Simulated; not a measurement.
# Ba2Gd2Cu2Se6, PBE: a self-consistent calculation at fixed positions

Program: an electronic-structure code (development build), plane waves with its own PAW datasets. The cell matches entry 4320316 of the Crystallography Open Database, at 0.980 times its volume per atom.

## Input

Lengths are in Å, energies in eV and positions fractional. Keys for the starting density, mixing and convergence are left out.

```yaml
crystal:
  lattice:
    - [4.155559, 0.0, 0.0]
    - [2.07778, -6.899694, 0.0]
    - [0.0, 0.0, -10.596929]
  atoms:
    - { symbol: Ba, position: [0.74636, 0.50728, 0.75] }
    - { symbol: Ba, position: [0.25364, 0.49272, 0.25] }
    - { symbol: Gd, position: [0.0, 0.0, 0.0] }
    - { symbol: Gd, position: [0.0, 0.0, 0.5] }
    - { symbol: Cu, position: [0.46756, 0.06488, 0.75] }
    - { symbol: Cu, position: [0.53244, 0.93512, 0.25] }
    - { symbol: Se, position: [0.36362, 0.27276, 0.93771] }
    - { symbol: Se, position: [0.63638, 0.72724, 0.43771] }
    - { symbol: Se, position: [0.63638, 0.72724, 0.06229] }
    - { symbol: Se, position: [0.36362, 0.27276, 0.56229] }
    - { symbol: Se, position: [0.06933, 0.86134, 0.75] }
    - { symbol: Se, position: [0.93067, 0.13866, 0.25] }
kpoints:
  mp_grid: { grid: [5, 3, 2], shift: [0.5, 0.0, 0.0] }
magnetization:
  spin_polarized: false
scf:
  occupations: { method: fermi_dirac }
  lower_state_search: "off"
hamiltonian:
  pseudopotentials: { kind: paw }
  xc: pbe
basis:
  ecutwfc: 420
```

## Result

- Free energy: -76632.9144 eV per cell, -6386.0762 eV per atom (its zero depends on the PAW datasets)
- Energy extrapolated to zero smearing: -76632.0520 eV per cell
- Valence electrons: 190
- k-points at the start of the run: 16
- Spin: not polarised

Electrons near each atom are the smooth valence density's integral over a sphere (radii in Å: Ba 1.40, Gd 1.40, Cu 1.40, Se 1.40). The spheres may overlap, only waves up to 11 Å⁻¹ are summed, and the values aren't ionic charges.

| Atom | Electrons |
|---|---|
| Ba 1 | 7.38 |
| Ba 2 | 7.38 |
| Gd 3 | 15.83 |
| Gd 4 | 15.83 |
| Cu 5 | 18.60 |
| Cu 6 | 18.60 |
| Se 7 | 15.11 |
| Se 8 | 15.11 |
| Se 9 | 15.11 |
| Se 10 | 15.11 |
| Se 11 | 15.19 |
| Se 12 | 15.19 |

Long-wave Fourier components of the smooth valence density, as its integral over the cell times exp(-iG·r), in electrons:

| h k l | d, Å | Re | Im |
|---|---|---|---|
| 0 1 0 | 6.900 | 59.5 | 0.00 |
| 0 1 1 | 5.782 | 13.0 | 0.00 |
| 0 1 -1 | 5.782 | -13.0 | 0.00 |
| 0 0 2 | 5.298 | -6.78 | 0.00 |
| 0 1 2 | 4.202 | -14.8 | 0.00 |
| 0 1 -2 | 4.202 | -14.8 | 0.00 |
| 1 0 0 | 3.979 | -16.5 | 0.00 |
| 1 1 0 | 3.979 | -16.5 | 0.00 |
| 1 0 1 | 3.725 | 21.6 | 0.00 |
| 1 0 -1 | 3.725 | -21.6 | 0.00 |
| 1 1 1 | 3.725 | -21.6 | 0.00 |
| 1 1 -1 | 3.725 | 21.6 | 0.00 |
| 0 2 0 | 3.450 | 3.37 | 0.00 |
| 0 2 1 | 3.280 | -5.05 | 0.00 |

This state isn't known to be the ground state.
